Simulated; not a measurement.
# C2H6, a composed functional: a self-consistent calculation at fixed positions

Program: an electronic-structure code (development build), plane waves with its own PAW datasets. The system is an isolated atom, molecule or cluster in a periodic box.

## Input

Lengths are in Å, energies in eV and positions fractional. Keys for the starting density, mixing and convergence are left out.

```yaml
crystal:
  lattice:
    - [13.896072, 0.0, 0.0]
    - [0.0, 13.919431, 0.0]
    - [0.0, 0.0, 14.43282]
  atoms:
    - { symbol: C, position: [0.506619292, 0.501946209, 0.552543705] }
    - { symbol: C, position: [0.496952144, 0.523095951, 0.447867354] }
    - { symbol: H, position: [0.572682581, 0.533694933, 0.578323618] }
    - { symbol: H, position: [0.507024683, 0.426600305, 0.562406748] }
    - { symbol: H, position: [0.44434474, 0.533585407, 0.588574264] }
    - { symbol: H, position: [0.54906947, 0.573399695, 0.427700967] }
    - { symbol: H, position: [0.506282164, 0.456732654, 0.411425736] }
    - { symbol: H, position: [0.427317419, 0.550135458, 0.433487425] }
kpoints:
  mp_grid: { grid: [1, 1, 1], shift: [0.0, 0.0, 0.0] }
magnetization:
  spin_polarized: false
scf:
  occupations: { method: gaussian, width: 0.012 }
  lower_state_search: "off"
hamiltonian:
  pseudopotentials: { kind: paw }
  xc:
    exchange: { pbe: { weight: 1.0, kappa: 0.658, mu: 0.2592 } }
    correlation: lda
basis:
  ecutwfc: 420
```

## Result

- Free energy: -615.8531 eV per cell, -76.9816 eV per atom (its zero depends on the PAW datasets)
- Energy extrapolated to zero smearing: -615.8531 eV per cell
- Valence electrons: 14
- k-points at the start of the run: 1
- Spin: not polarised

Electrons near each atom are the smooth valence density's integral over a sphere (radii in Å: C 1.06, H 0.66). The spheres may overlap, only waves up to 11 Å⁻¹ are summed, and the values aren't ionic charges.

| Atom | Electrons |
|---|---|
| C 1 | 4.64 |
| C 2 | 4.71 |
| H 3 | 0.90 |
| H 4 | 0.93 |
| H 5 | 0.88 |
| H 6 | 0.94 |
| H 7 | 0.92 |
| H 8 | 0.93 |

Long-wave Fourier components of the smooth valence density, as its integral over the cell times exp(-iG·r), in electrons:

| h k l | d, Å | Re | Im |
|---|---|---|---|
| 0 0 1 | 14.433 | -12.6 | 0.02 |
| 0 1 0 | 13.919 | -13.3 | 1.06 |
| 1 0 0 | 13.896 | -13.4 | 0.13 |
| 0 1 1 | 10.019 | 12.3 | -1.01 |
| 0 1 -1 | 10.019 | 11.7 | -0.90 |
| 1 0 1 | 10.010 | 11.9 | -0.12 |
| 1 0 -1 | 10.010 | 12.2 | -0.12 |
| 1 1 0 | 9.834 | 12.8 | -1.08 |
| 1 -1 0 | 9.834 | 12.7 | 0.85 |
| 1 1 1 | 8.127 | -11.6 | 1.00 |
| 1 1 -1 | 8.127 | -11.3 | 0.94 |
| 1 -1 1 | 8.127 | -11.0 | -0.72 |
| 1 -1 -1 | 8.127 | -11.9 | -0.80 |
| 0 0 2 | 7.216 | 8.91 | -0.02 |

This state isn't known to be the ground state.
